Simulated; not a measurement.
# Ag4Lu, HSE06: a self-consistent calculation at fixed positions

Program: an electronic-structure code (development build), plane waves with its own PAW datasets. The cell is strained, with displaced atoms. It was generated, and needn't be a real material.

## Input

Lengths are in Å, energies in eV and positions fractional. Keys for the starting density, mixing and convergence are left out.

```yaml
crystal:
  lattice:
    - [-0.019135, 0.002189, 4.246909]
    - [3.261115, -3.135353, 2.106352]
    - [3.404753, 3.259856, -2.137045]
  atoms:
    - { symbol: Ag, position: [0.397642, 0.772116, 0.589735] }
    - { symbol: Ag, position: [0.200563, 0.390121, 0.81142] }
    - { symbol: Ag, position: [0.592922, 0.202406, 0.405937] }
    - { symbol: Ag, position: [0.784513, 0.611133, 0.191626] }
    - { symbol: Lu, position: [0.990725, 0.015912, 0.004136] }
kpoints:
  mp_grid: { grid: [3, 2, 2], shift: [0, 0, 0] }
magnetization:
  spin_polarized: false
scf:
  occupations: { method: fermi_dirac, width: 0.0619 }
hamiltonian:
  pseudopotentials: { kind: paw }
  xc: hse06
basis:
  ecutwfc: 420
```

## Result

The hybrid ran on the mesh above. Its free energy and density were then corrected to a 5×4×4 mesh, by adding the change that a PBE run showed between the two meshes.

- Free energy: -45108.2327 eV per cell, -9021.6465 eV per atom (its zero depends on the PAW datasets)
- Valence electrons: 101
- k-points at the start of the run: 8
- Spin: not polarised

Electrons near each atom are the smooth valence density's integral over a sphere (radii in Å: Ag 1.40, Lu 1.40). The spheres may overlap, only waves up to 11 Å⁻¹ are summed, and the values aren't ionic charges.

| Atom | Electrons |
|---|---|
| Ag 1 | 18.17 |
| Ag 2 | 18.20 |
| Ag 3 | 18.19 |
| Ag 4 | 18.20 |
| Lu 5 | 22.90 |

Long-wave Fourier components of the smooth valence density, as its integral over the cell times exp(-iG·r), in electrons:

| h k l | d, Å | Re | Im |
|---|---|---|---|
| 0 0 1 | 4.704 | 5.91 | -1.02 |
| 0 1 0 | 4.528 | 3.20 | -1.42 |
| 1 0 -1 | 3.596 | 6.54 | 0.48 |
| 1 1 0 | 3.566 | 6.42 | -0.60 |
| 1 0 0 | 3.540 | 2.95 | 0.74 |
| 1 1 -1 | 3.535 | 2.09 | -2.18 |
| 0 1 1 | 3.331 | 7.11 | -4.23 |
| 0 1 -1 | 3.197 | 3.68 | -0.84 |
| 1 0 -2 | 2.460 | 1.13 | 0.47 |
| 1 1 1 | 2.442 | 1.15 | -1.12 |
| 1 1 -2 | 2.413 | 56.2 | 3.15 |
| 1 -1 -1 | 2.410 | 55.8 | 2.65 |
| 1 0 1 | 2.406 | 56.2 | 2.15 |
| 1 2 0 | 2.390 | 55.1 | 2.57 |

This state isn't known to be the ground state.
